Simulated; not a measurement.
# Re4Ag4O15H, r2SCAN: a self-consistent calculation at fixed positions

Program: an electronic-structure code (development build), plane waves with its own PAW datasets. The cell is a crystal's, with a point defect. It was generated, and needn't be a real material. It carries a charge of +2 e.

## Input

Lengths are in Å, energies in eV and positions fractional. Keys for the starting density, mixing and convergence are left out.

```yaml
crystal:
  lattice:
    - [-2.77755, 2.660814, 5.771878]
    - [5.43443, -0.031158, -0.040777]
    - [2.715234, 8.021385, -5.818006]
  atoms:
    - { symbol: Re, position: [0.353605, 0.168818, 0.061635] }
    - { symbol: Re, position: [0.799908, 0.127901, 0.543435] }
    - { symbol: Re, position: [0.203812, 0.894236, 0.436199] }
    - { symbol: Re, position: [0.699309, 0.897331, 0.948093] }
    - { symbol: Ag, position: [0.402807, 0.361643, 0.677431] }
    - { symbol: Ag, position: [0.921719, 0.355804, 0.182521] }
    - { symbol: Ag, position: [0.05559, 0.602484, 0.813543] }
    - { symbol: Ag, position: [0.588757, 0.667, 0.318894] }
    - { symbol: O, position: [0.259169, 0.260202, 0.171799] }
    - { symbol: O, position: [0.76018, 0.260289, 0.661221] }
    - { symbol: O, position: [0.194688, 0.676794, 0.599893] }
    - { symbol: O, position: [0.680404, 0.69441, 0.094281] }
    - { symbol: O, position: [0.142739, 0.811975, 0.042441] }
    - { symbol: O, position: [0.642171, 0.806076, 0.53429] }
    - { symbol: H, position: [0.462125, 0.912638, 0.871137] }
    - { symbol: O, position: [0.927123, 0.943644, 0.35169] }
    - { symbol: O, position: [0.23554, 0.753136, 0.313935] }
    - { symbol: O, position: [0.762509, 0.754731, 0.818523] }
    - { symbol: O, position: [0.300066, 0.365404, 0.896927] }
    - { symbol: O, position: [0.841018, 0.398595, 0.394943] }
    - { symbol: O, position: [0.396671, 0.210536, 0.46805] }
    - { symbol: O, position: [0.871825, 0.174055, 0.979298] }
    - { symbol: O, position: [0.050477, 0.064511, 0.664635] }
    - { symbol: O, position: [0.551891, 0.038012, 0.1259] }
kpoints:
  mp_grid: { grid: [3, 4, 2], shift: [0.5, 0.0, 0.0] }
magnetization:
  spin_polarized: false
scf:
  occupations: { method: fermi_dirac }
  lower_state_search: "off"
hamiltonian:
  pseudopotentials: { kind: paw }
  xc: r2scan
total_charge: 2
basis:
  ecutwfc: 500
```

## Result

- Free energy: -82484.6754 eV per cell, -3436.8615 eV per atom (its zero depends on the PAW datasets)
- Energy extrapolated to zero smearing: -82484.5508 eV per cell
- Valence electrons: 225
- k-points at the start of the run: 14
- Spin: not polarised

Electrons near each atom are the smooth valence density's integral over a sphere (radii in Å: Re 1.40, Ag 1.40, O 0.95, H 0.66). The spheres may overlap, only waves up to 11 Å⁻¹ are summed, and the values aren't ionic charges.

| Atom | Electrons |
|---|---|
| Re 1 | 15.20 |
| Re 2 | 15.29 |
| Re 3 | 14.85 |
| Re 4 | 15.85 |
| Ag 5 | 17.66 |
| Ag 6 | 17.69 |
| Ag 7 | 17.66 |
| Ag 8 | 17.74 |
| O 9 | 5.75 |
| O 10 | 5.77 |
| O 11 | 5.67 |
| O 12 | 5.91 |
| O 13 | 5.54 |
| O 14 | 5.86 |
| H 15 | 0.72 |
| O 16 | 5.57 |
| O 17 | 5.71 |
| O 18 | 5.52 |
| O 19 | 5.70 |
| O 20 | 5.67 |
| O 21 | 5.73 |
| O 22 | 6.07 |
| O 23 | 5.55 |
| O 24 | 5.83 |

Long-wave Fourier components of the smooth valence density, as the integral over the cell of the density times exp(-iG·r), in electrons:

| h k l | d, Å | Re | Im |
|---|---|---|---|
| 0 0 1 | 9.724 | -3.01 | -6.41 |
| 1 0 0 | 6.211 | 4.17 | 5.36 |
| 1 0 -1 | 5.762 | -3.65 | -4.48 |
| 1 -1 -1 | 4.944 | -0.97 | -0.54 |
| 0 1 0 | 4.886 | 1.47 | -3.78 |
| 0 0 2 | 4.862 | 1.84 | -6.44 |
| 1 0 1 | 4.829 | 12.4 | 7.59 |
| 1 -1 0 | 4.771 | 3.36 | 7.27 |
| 0 1 1 | 4.702 | 2.30 | -11.4 |
| 1 0 -2 | 4.246 | -4.85 | -4.29 |
| 1 -1 -2 | 4.116 | -2.78 | -3.62 |
| 0 1 -1 | 4.093 | -6.15 | 4.67 |
| 1 -1 1 | 3.831 | -1.04 | 8.26 |
| 0 1 2 | 3.787 | -4.29 | -6.87 |

This state isn't known to be the ground state.
